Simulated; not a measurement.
# Co2Sb2S2, r2SCAN: a self-consistent calculation at fixed positions

Program: an electronic-structure code (development build), plane waves with its own PAW datasets. The cell matches entry 9004093 of the Crystallography Open Database, at 0.975 times its volume per atom.

## Input

Lengths are in Å, energies in eV and positions fractional. Keys for the starting density, mixing and convergence are left out.

```yaml
crystal:
  lattice:
    - [4.83269836, 0.0, 0.0]
    - [0.0, 5.80360164, 0.0]
    - [0.0, 0.0, 3.57816041]
  atoms:
    - { symbol: Co, position: [0.2806, 0.0, 0.0] }
    - { symbol: Co, position: [0.7194, 0.5, 0.5] }
    - { symbol: Sb, position: [0.0412, 0.374, 0.0] }
    - { symbol: Sb, position: [0.9588, 0.874, 0.5] }
    - { symbol: S, position: [0.454, 0.6337, 0.0] }
    - { symbol: S, position: [0.546, 0.1337, 0.5] }
kpoints:
  mp_grid: { grid: [4, 3, 5], shift: [0.5, 0.5, 0.5] }
magnetization:
  spin_polarized: true
scf:
  occupations: { method: fermi_dirac }
hamiltonian:
  pseudopotentials: { kind: paw }
  xc: r2scan
basis:
  ecutwfc: 500
```

## Result

- Free energy: -25075.1404 eV per cell, -4179.1901 eV per atom (its zero depends on the PAW datasets)
- Energy extrapolated to zero smearing: -25075.1319 eV per cell
- Valence electrons: 76
- k-points at the start of the run: 12
- Spin: collinear, with every site's spin moment under 0.01 μB

Electrons near each atom are the smooth valence density's integral over a sphere (radii in Å: Co 1.39, Sb 1.40, S 1.32). The spheres may overlap, only waves up to 11 Å⁻¹ are summed, and the values aren't ionic charges.

| Atom | Electrons |
|---|---|
| Co 1 | 17.19 |
| Co 2 | 17.19 |
| Sb 3 | 13.28 |
| Sb 4 | 13.28 |
| S 5 | 5.50 |
| S 6 | 5.50 |

Long-wave Fourier components of the smooth valence density, as its integral over the cell times exp(-iG·r), in electrons:

| h k l | d, Å | Re | Im |
|---|---|---|---|
| 1 0 0 | 4.833 | 8.88 | 0.00 |
| 1 1 0 | 3.714 | -2.30 | -22.3 |
| 1 -1 0 | 3.714 | 2.30 | -22.3 |
| 0 1 1 | 3.046 | 9.38 | -8.83 |
| 0 1 -1 | 3.046 | 9.38 | -8.83 |
| 0 2 0 | 2.902 | 24.2 | 12.3 |
| 1 0 1 | 2.876 | 0.00 | -30.1 |
| 1 0 -1 | 2.876 | 0.00 | -30.1 |
| 1 1 1 | 2.577 | -12.4 | -13.3 |
| 1 1 -1 | 2.577 | -12.4 | -13.3 |
| 1 -1 1 | 2.577 | -12.4 | 13.3 |
| 1 -1 -1 | 2.577 | -12.4 | 13.3 |
| 1 2 0 | 2.488 | -4.03 | 17.8 |
| 1 -2 0 | 2.488 | -4.03 | -17.8 |

This state isn't known to be the ground state.
